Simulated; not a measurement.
# Pb2CoTeO6, a composed functional +U: a self-consistent calculation at fixed positions

Program: an electronic-structure code (development build), plane waves with its own PAW datasets. The cell is strained, with displaced atoms. It was generated, and needn't be a real material.

## Input

Lengths are in Å, energies in eV and positions fractional. Keys for the starting density, mixing and convergence are left out.

```yaml
crystal:
  lattice:
    - [-2.812813, 2.81493, 4.042675]
    - [2.746487, -2.749956, 3.949805]
    - [2.890144, 2.827287, -3.996718]
  atoms:
    - { symbol: Pb, position: [0.203588, 0.701675, 0.443813] }
    - { symbol: Pb, position: [0.766038, 0.273729, 0.534761] }
    - { symbol: Co, position: [0.00058, 0.016625, 0.02331] }
    - { symbol: Te, position: [0.5017, 0.519569, 0.01376] }
    - { symbol: O, position: [0.228584, 0.281836, 0.497112] }
    - { symbol: O, position: [0.277442, 0.725044, 0.997911] }
    - { symbol: O, position: [0.694096, 0.743278, 0.454416] }
    - { symbol: O, position: [0.721915, 0.243682, 0.994073] }
    - { symbol: O, position: [0.237466, 0.269188, 0.99716] }
    - { symbol: O, position: [0.704153, 0.707587, 0.953935] }
kpoints:
  mp_grid: { grid: [4, 4, 5], shift: [0.0, 0.0, 0.5] }
magnetization:
  spin_polarized: false
scf:
  occupations: { method: fermi_dirac }
  lower_state_search: "off"
hamiltonian:
  pseudopotentials: { kind: paw }
  xc:
    exchange: { pbe: { weight: 1.0, kappa: 1.073, mu: 0.2104 } }
    correlation: pbe
  hubbard:
    projectors: all-electron-ortho-atomic
    sites: [{ species: Co, l: d, u_eff: 5.78 }]
basis:
  ecutwfc: 420
```

## Result

- Free energy: -39290.9722 eV per cell, -3929.0972 eV per atom (its zero depends on the PAW datasets)
- Energy extrapolated to zero smearing: -39290.9403 eV per cell
- Valence electrons: 97
- k-points at the start of the run: 42
- Spin: not polarised

Electrons near each atom are the smooth valence density's integral over a sphere (radii in Å: Pb 1.40, Co 1.39, Te 1.40, O 0.95). The spheres may overlap, only waves up to 11 Å⁻¹ are summed, and the values aren't ionic charges.

| Atom | Electrons |
|---|---|
| Pb 1 | 11.83 |
| Pb 2 | 11.77 |
| Co 3 | 16.59 |
| Te 4 | 16.15 |
| O 5 | 5.70 |
| O 6 | 5.93 |
| O 7 | 5.82 |
| O 8 | 5.71 |
| O 9 | 5.70 |
| O 10 | 5.80 |

Eigenvalues of the Hubbard occupation matrices (for one spin):

- Co 3 3d: 0.18 0.57 0.99 0.99 1.00

Long-wave Fourier components of the smooth valence density, as its integral over the cell times exp(-iG·r), in electrons:

| h k l | d, Å | Re | Im |
|---|---|---|---|
| 1 0 0 | 4.644 | 2.40 | -0.11 |
| 1 0 -1 | 4.642 | 2.54 | 1.25 |
| 0 1 -1 | 4.572 | -0.17 | 1.07 |
| 0 1 0 | 4.569 | -5.94 | -0.54 |
| 0 0 1 | 4.042 | 17.3 | -4.01 |
| 1 1 -1 | 3.995 | 16.9 | -2.10 |
| 1 -1 0 | 3.932 | 16.1 | 7.61 |
| 1 1 -2 | 2.842 | 25.9 | 5.22 |
| 1 1 0 | 2.841 | 25.6 | -2.97 |
| 2 0 -1 | 2.836 | 26.0 | 5.17 |
| 1 -1 1 | 2.820 | 26.5 | -0.25 |
| 1 -1 -1 | 2.817 | 25.0 | 3.31 |
| 0 2 -1 | 2.770 | 25.3 | -4.98 |
| 1 0 1 | 2.435 | -3.28 | -1.79 |

This state isn't known to be the ground state.
